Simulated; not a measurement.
# Zn2Cl4, a composed functional: a self-consistent calculation at fixed positions

Program: an electronic-structure code (development build), plane waves with its own PAW datasets. The cell is a slab in vacuum. It was generated, and needn't be a real material.

## Input

Lengths are in Å, energies in eV and positions fractional. Keys for the starting density, mixing and convergence are left out.

```yaml
crystal:
  lattice:
    - [3.688161, 0.0, 0.0]
    - [-1.895673, 5.792034, 0.0]
    - [0.0, 0.0, 21.56171937]
  atoms:
    - { symbol: Zn, position: [0.283336, 0.977875, 0.4291345] }
    - { symbol: Zn, position: [0.646019, 0.863042, 0.57755185] }
    - { symbol: Cl, position: [0.615329, 0.650443, 0.45872348] }
    - { symbol: Cl, position: [0.022928, 0.598582, 0.60578283] }
    - { symbol: Cl, position: [0.859065, 0.246101, 0.39421717] }
    - { symbol: Cl, position: [0.385044, 0.129891, 0.53017952] }
kpoints:
  mp_grid: { grid: [5, 3, 1], shift: [0.0, 0.5, 0.0] }
magnetization:
  spin_polarized: false
scf:
  occupations: { method: fermi_dirac }
  lower_state_search: "off"
hamiltonian:
  pseudopotentials: { kind: paw }
  xc: { exchange: r2scan, correlation: pbesol }
efield:
  axis: 3
  dipole_correction: true
  amplitude: -0.066
basis:
  ecutwfc: 500
```

## Result

- Free energy: -11013.5290 eV per cell, -1835.5882 eV per atom (its zero depends on the PAW datasets)
- Energy extrapolated to zero smearing: -11013.5290 eV per cell
- Valence electrons: 52
- k-points at the start of the run: 8
- Spin: not polarised

Electrons near each atom are the smooth valence density's integral over a sphere (radii in Å: Zn 1.40, Cl 1.28). The spheres may overlap, only waves up to 11 Å⁻¹ are summed, and the values aren't ionic charges.

| Atom | Electrons |
|---|---|
| Zn 1 | 10.87 |
| Zn 2 | 10.84 |
| Cl 3 | 6.16 |
| Cl 4 | 6.20 |
| Cl 5 | 6.20 |
| Cl 6 | 6.25 |

Long-wave Fourier components of the smooth valence density, as its integral over the cell times exp(-iG·r), in electrons:

| h k l | d, Å | Re | Im |
|---|---|---|---|
| 0 0 1 | 21.562 | -45.6 | -0.06 |
| 0 0 2 | 10.781 | 28.9 | 0.32 |
| 0 0 3 | 7.187 | -8.41 | -0.84 |
| 0 1 0 | 5.792 | 13.0 | 7.44 |
| 0 1 1 | 5.594 | -19.0 | -9.51 |
| 0 1 -1 | 5.594 | -5.39 | -4.07 |
| 0 0 4 | 5.390 | -8.91 | 1.54 |
| 0 1 2 | 5.102 | 20.0 | 8.83 |
| 0 1 -2 | 5.102 | -0.46 | 0.95 |
| 0 1 3 | 4.510 | -14.2 | -4.99 |
| 0 1 -3 | 4.510 | 3.06 | 1.12 |
| 0 0 5 | 4.312 | 18.8 | -2.20 |
| 0 1 4 | 3.946 | 3.22 | -1.00 |
| 0 1 -4 | 3.946 | -3.02 | -2.22 |

This state isn't known to be the ground state.
